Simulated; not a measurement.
# Li4In4S8, PBE: a self-consistent calculation at fixed positions

Program: an electronic-structure code (development build), plane waves with its own PAW datasets. The cell is a slab in vacuum. It was generated, and needn't be a real material.

## Input

Lengths are in Å, energies in eV and positions fractional. Keys for the starting density, mixing and convergence are left out.

```yaml
crystal:
  lattice:
    - [6.502069, 0.0, 0.0]
    - [0.372123, 10.601435, 0.0]
    - [0.0, 0.0, 20.93412379]
  atoms:
    - { symbol: Li, position: [0.591053, 0.874372, 0.52397945] }
    - { symbol: Li, position: [0.557278, 0.245148, 0.60034245] }
    - { symbol: Li, position: [0.040146, 0.69804, 0.55077625] }
    - { symbol: Li, position: [0.035021, 0.29493, 0.47357922] }
    - { symbol: In, position: [0.064971, 0.019769, 0.5919318] }
    - { symbol: In, position: [0.02212, 0.960175, 0.40550898] }
    - { symbol: In, position: [0.591942, 0.534443, 0.45678353] }
    - { symbol: In, position: [0.572078, 0.146098, 0.40040811] }
    - { symbol: S, position: [0.233215, 0.24536, 0.57480513] }
    - { symbol: S, position: [0.22733, 0.882161, 0.52060011] }
    - { symbol: S, position: [0.682268, 0.308767, 0.47811406] }
    - { symbol: S, position: [0.746589, 0.627593, 0.54416181] }
    - { symbol: S, position: [0.692619, 0.026968, 0.61051125] }
    - { symbol: S, position: [0.686256, 0.93086, 0.42582827] }
    - { symbol: S, position: [0.172082, 0.508166, 0.45967373] }
    - { symbol: S, position: [0.167643, 0.1875, 0.38948875] }
kpoints:
  mp_grid: { grid: [3, 2, 1], shift: [0.0, 0.0, 0.0] }
magnetization:
  spin_polarized: false
scf:
  occupations: { method: fermi_dirac }
hamiltonian:
  pseudopotentials: { kind: paw }
  xc: pbe
basis:
  ecutwfc: 420
efield:
  axis: 3
  dipole_correction: true
```

## Result

- Free energy: -30432.1736 eV per cell, -1902.0109 eV per atom (its zero depends on the PAW datasets)
- Energy extrapolated to zero smearing: -30432.0382 eV per cell
- Valence electrons: 112
- k-points at the start of the run: 4
- Spin: not polarised

Electrons near each atom are the smooth valence density's integral over a sphere (radii in Å: Li 1.40, In 1.40, S 1.32). The spheres may overlap, only waves up to 11 Å⁻¹ are summed, and the values aren't ionic charges.

| Atom | Electrons |
|---|---|
| Li 1 | 2.88 |
| Li 2 | 2.77 |
| Li 3 | 2.91 |
| Li 4 | 3.04 |
| In 5 | 11.46 |
| In 6 | 11.44 |
| In 7 | 11.41 |
| In 8 | 11.37 |
| S 9 | 5.16 |
| S 10 | 5.35 |
| S 11 | 5.30 |
| S 12 | 5.32 |
| S 13 | 5.22 |
| S 14 | 5.43 |
| S 15 | 5.04 |
| S 16 | 5.15 |

Long-wave Fourier components of the smooth valence density, as its integral over the cell times exp(-iG·r), in electrons:

| h k l | d, Å | Re | Im |
|---|---|---|---|
| 0 0 1 | 20.934 | -97.9 | -8.29 |
| 0 1 0 | 10.601 | 25.4 | -13.1 |
| 0 0 2 | 10.467 | 61.8 | 13.5 |
| 0 1 1 | 9.458 | -21.8 | 9.71 |
| 0 1 -1 | 9.458 | -14.4 | 9.08 |
| 0 1 2 | 7.448 | 5.94 | -1.76 |
| 0 1 -2 | 7.448 | -5.58 | 1.02 |
| 0 0 3 | 6.978 | -19.2 | -14.3 |
| 1 0 0 | 6.498 | 2.62 | 6.05 |
| 1 0 1 | 6.206 | 0.89 | -1.25 |
| 1 0 -1 | 6.206 | -3.91 | -9.98 |
| 0 1 3 | 5.829 | 13.5 | -5.44 |
| 0 1 -3 | 5.829 | 25.1 | -12.8 |
| 1 1 0 | 5.629 | 12.6 | 2.31 |

This state isn't known to be the ground state.
